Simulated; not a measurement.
# Sr4Sn2S8, a composed functional: a self-consistent calculation at fixed positions

Program: an electronic-structure code (development build), plane waves with its own PAW datasets. The cell is a slab in vacuum. It was generated, and needn't be a real material.

## Input

Lengths are in Å, energies in eV and positions fractional. Keys for the starting density, mixing and convergence are left out.

```yaml
crystal:
  lattice:
    - [11.614323, 0.0, 0.0]
    - [-1.218331, -5.917356, 0.0]
    - [0.0, 0.0, 20.38853027]
  atoms:
    - { symbol: Sr, position: [0.830808, 0.340118, 0.54156305] }
    - { symbol: Sr, position: [0.446991, 0.22316, 0.42140024] }
    - { symbol: Sr, position: [0.559909, 0.638095, 0.56445657] }
    - { symbol: Sr, position: [0.084896, 0.017136, 0.53450327] }
    - { symbol: Sn, position: [0.694075, 0.929436, 0.42484903] }
    - { symbol: Sn, position: [0.179013, 0.500083, 0.43401825] }
    - { symbol: S, position: [0.903415, 0.154734, 0.4186231] }
    - { symbol: S, position: [0.841939, 0.833829, 0.58309893] }
    - { symbol: S, position: [0.359619, 0.277815, 0.575536] }
    - { symbol: S, position: [0.393835, 0.728779, 0.4319348] }
    - { symbol: S, position: [0.679571, 0.576359, 0.44812207] }
    - { symbol: S, position: [0.095859, 0.535899, 0.5207207] }
    - { symbol: S, position: [0.606746, 0.089924, 0.51184518] }
    - { symbol: S, position: [0.20025, 0.149228, 0.41690107] }
kpoints:
  mp_grid: { grid: [2, 3, 1], shift: [0.0, 0.0, 0.0] }
magnetization:
  spin_polarized: false
scf:
  occupations: { method: fermi_dirac }
  lower_state_search: "off"
hamiltonian:
  pseudopotentials: { kind: paw }
  xc: { exchange: { rpbe: 0.47, b88: 0.53 }, correlation: lyp }
efield:
  axis: 3
  dipole_correction: true
basis:
  ecutwfc: 420
```

## Result

- Free energy: -33549.6109 eV per cell, -2396.4008 eV per atom (its zero depends on the PAW datasets)
- Energy extrapolated to zero smearing: -33549.4603 eV per cell
- Valence electrons: 116
- k-points at the start of the run: 4
- Spin: not polarised

Electrons near each atom are the smooth valence density's integral over a sphere (radii in Å: Sr 1.40, Sn 1.40, S 1.32). The spheres may overlap, only waves up to 11 Å⁻¹ are summed, and the values aren't ionic charges.

| Atom | Electrons |
|---|---|
| Sr 1 | 8.04 |
| Sr 2 | 8.04 |
| Sr 3 | 8.04 |
| Sr 4 | 8.01 |
| Sn 5 | 12.51 |
| Sn 6 | 12.70 |
| S 7 | 5.20 |
| S 8 | 5.22 |
| S 9 | 5.13 |
| S 10 | 5.22 |
| S 11 | 5.55 |
| S 12 | 5.67 |
| S 13 | 5.48 |
| S 14 | 5.50 |

Long-wave Fourier components of the smooth valence density, as its integral over the cell times exp(-iG·r), in electrons:

| h k l | d, Å | Re | Im |
|---|---|---|---|
| 0 0 1 | 20.389 | -105 | -11.3 |
| 1 0 0 | 11.376 | -4.34 | 4.38 |
| 0 0 2 | 10.194 | 75.2 | 18.6 |
| 1 0 1 | 9.934 | -0.60 | -1.26 |
| 1 0 -1 | 9.934 | 7.27 | -6.94 |
| 1 0 2 | 7.592 | 6.07 | -1.79 |
| 1 0 -2 | 7.592 | -7.34 | 8.50 |
| 0 0 3 | 6.796 | -37.1 | -19.6 |
| 0 1 0 | 5.917 | 0.59 | -6.97 |
| 1 0 3 | 5.834 | -10.6 | 4.20 |
| 1 0 -3 | 5.834 | 4.77 | -8.92 |
| 1 -1 0 | 5.745 | 9.50 | 18.8 |
| 2 0 0 | 5.688 | -9.51 | -13.7 |
| 0 1 1 | 5.683 | -2.65 | 3.70 |

This state isn't known to be the ground state.
